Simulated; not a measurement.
# Se2Cs4Br11, a composed functional: a self-consistent calculation at fixed positions

Program: an electronic-structure code (development build), plane waves with its own PAW datasets. The cell is a crystal's, with a point defect. It was generated, and needn't be a real material.

## Input

Lengths are in Å, energies in eV and positions fractional. Keys for the starting density, mixing and convergence are left out.

```yaml
crystal:
  lattice:
    - [-5.412463, 10.654986, 5.468016]
    - [5.075433, 0.024255, 5.082475]
    - [5.34969, 5.421108, -0.250002]
  atoms:
    - { symbol: Se, position: [0.993526, 0.005772, 0.015975] }
    - { symbol: Se, position: [0.490968, 0.50243, 0.004286] }
    - { symbol: Cs, position: [0.110147, 0.377429, 0.252631] }
    - { symbol: Cs, position: [0.636216, 0.852007, 0.256119] }
    - { symbol: Cs, position: [0.361601, 0.116084, 0.767458] }
    - { symbol: Cs, position: [0.887765, 0.616737, 0.748113] }
    - { symbol: Br, position: [0.380499, 0.612559, 0.237027] }
    - { symbol: Br, position: [0.879127, 0.129117, 0.230531] }
    - { symbol: Br, position: [0.119126, 0.874194, 0.23954] }
    - { symbol: Br, position: [0.608844, 0.383204, 0.246135] }
    - { symbol: Br, position: [0.609166, 0.371455, 0.797132] }
    - { symbol: Br, position: [0.372417, 0.61686, 0.766525] }
    - { symbol: Br, position: [0.880565, 0.109494, 0.765795] }
    - { symbol: Br, position: [0.126296, 0.373248, 0.761224] }
    - { symbol: Br, position: [0.615512, 0.84932, 0.778406] }
    - { symbol: Br, position: [0.385216, 0.161099, 0.220415] }
    - { symbol: Br, position: [0.884948, 0.648147, 0.243653] }
kpoints:
  mp_grid: { grid: [2, 3, 3], shift: [0.0, 0.5, 0.5] }
magnetization:
  spin_polarized: false
scf:
  occupations: { method: fermi_dirac }
  lower_state_search: "off"
hamiltonian:
  pseudopotentials: { kind: paw }
  xc:
    exchange: { pbe: { weight: 1.0, kappa: 1.019, mu: 0.1058 } }
    correlation: pbe
basis:
  ecutwfc: 420
```

## Result

- Free energy: -62986.3965 eV per cell, -3705.0821 eV per atom (its zero depends on the PAW datasets)
- Energy extrapolated to zero smearing: -62986.3268 eV per cell
- Valence electrons: 145
- k-points at the start of the run: 10
- Spin: not polarised

Electrons near each atom are the smooth valence density's integral over a sphere (radii in Å: Se 1.40, Cs 1.40, Br 1.40). The spheres may overlap, only waves up to 11 Å⁻¹ are summed, and the values aren't ionic charges.

| Atom | Electrons |
|---|---|
| Se 1 | 14.91 |
| Se 2 | 15.09 |
| Cs 3 | 6.69 |
| Cs 4 | 6.68 |
| Cs 5 | 6.68 |
| Cs 6 | 6.68 |
| Br 7 | 6.11 |
| Br 8 | 6.09 |
| Br 9 | 6.06 |
| Br 10 | 6.05 |
| Br 11 | 6.10 |
| Br 12 | 6.06 |
| Br 13 | 6.04 |
| Br 14 | 6.03 |
| Br 15 | 6.07 |
| Br 16 | 6.12 |
| Br 17 | 6.07 |

Long-wave Fourier components of the smooth valence density, as its integral over the cell times exp(-iG·r), in electrons:

| h k l | d, Å | Re | Im |
|---|---|---|---|
| 1 0 0 | 12.503 | -3.71 | 3.17 |
| 1 0 1 | 6.559 | -4.18 | -5.24 |
| 0 0 1 | 6.379 | 36.2 | -7.84 |
| 0 1 1 | 6.266 | 3.98 | -5.86 |
| 0 1 0 | 6.252 | -6.27 | -3.48 |
| 2 0 0 | 6.251 | 34.3 | 8.58 |
| 1 1 1 | 5.988 | 32.5 | -7.03 |
| 1 -1 0 | 5.951 | 33.2 | 7.77 |
| 2 0 1 | 5.367 | 19.3 | -0.14 |
| 1 1 0 | 5.290 | 19.3 | 2.25 |
| 1 -1 -1 | 5.282 | 30.1 | 5.27 |
| 1 0 -1 | 5.083 | -0.78 | 4.46 |
| 2 1 1 | 4.816 | -5.82 | -4.22 |
| 2 -1 0 | 4.785 | -1.14 | 5.12 |

This state isn't known to be the ground state.
